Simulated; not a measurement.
# K2NaAlF5, r2SCAN: a self-consistent calculation at fixed positions

Program: an electronic-structure code (development build), plane waves with its own PAW datasets. The cell is a crystal's, with a point defect. It was generated, and needn't be a real material.

## Input

Lengths are in Å, energies in eV and positions fractional. Keys for the starting density, mixing and convergence are left out.

```yaml
crystal:
  lattice:
    - [0.065379, 4.102045, 4.08778]
    - [4.154125, -0.042239, 4.195399]
    - [4.135969, 4.191507, -0.024083]
  atoms:
    - { symbol: K, position: [0.190593, 0.239538, 0.274401] }
    - { symbol: K, position: [0.69259, 0.723638, 0.779071] }
    - { symbol: Na, position: [0.482622, 0.488349, 0.481626] }
    - { symbol: Al, position: [0.998116, 0.015031, 0.97399] }
    - { symbol: F, position: [0.756016, 0.261419, 0.209098] }
    - { symbol: F, position: [0.230743, 0.715286, 0.24218] }
    - { symbol: F, position: [0.2103, 0.739738, 0.791226] }
    - { symbol: F, position: [0.776334, 0.190393, 0.80955] }
    - { symbol: F, position: [0.220119, 0.246817, 0.78949] }
kpoints:
  mp_grid: { grid: [4, 4, 4], shift: [0.5, 0.0, 0.5] }
magnetization:
  spin_polarized: false
scf:
  occupations: { method: fermi_dirac }
  lower_state_search: "off"
hamiltonian:
  pseudopotentials: { kind: paw }
  xc: r2scan
total_charge: 1
basis:
  ecutwfc: 500
```

## Result

- Free energy: -9180.6980 eV per cell, -1020.0776 eV per atom (its zero depends on the PAW datasets)
- Energy extrapolated to zero smearing: -9180.6980 eV per cell
- Valence electrons: 64
- k-points at the start of the run: 32
- Spin: not polarised

Electrons near each atom are the smooth valence density's integral over a sphere (radii in Å: K 1.40, Na 1.40, Al 1.40, F 0.96). The spheres may overlap, only waves up to 11 Å⁻¹ are summed, and the values aren't ionic charges.

| Atom | Electrons |
|---|---|
| K 1 | 7.80 |
| K 2 | 7.81 |
| Na 3 | 8.60 |
| Al 4 | 3.62 |
| F 5 | 6.74 |
| F 6 | 6.71 |
| F 7 | 6.73 |
| F 8 | 6.82 |
| F 9 | 6.75 |

Long-wave Fourier components of the smooth valence density, as its integral over the cell times exp(-iG·r), in electrons:

| h k l | d, Å | Re | Im |
|---|---|---|---|
| 0 1 0 | 4.849 | -6.97 | -7.13 |
| 0 0 1 | 4.821 | 1.41 | 5.29 |
| 1 1 1 | 4.785 | -1.89 | -8.33 |
| 1 0 0 | 4.685 | -1.42 | -7.22 |
| 1 0 1 | 4.166 | 2.67 | 2.43 |
| 1 1 0 | 4.151 | 15.3 | -1.26 |
| 0 1 1 | 4.112 | 1.48 | 2.44 |
| 0 1 -1 | 2.989 | 12.3 | -3.89 |
| 1 2 1 | 2.952 | 8.99 | 9.82 |
| 1 1 2 | 2.944 | 1.28 | 2.16 |
| 1 -1 0 | 2.909 | 0.75 | 5.79 |
| 2 1 1 | 2.895 | 9.31 | 9.34 |
| 1 0 -1 | 2.892 | 11.2 | 3.01 |
| 1 2 0 | 2.536 | -8.93 | 3.48 |

This state isn't known to be the ground state.
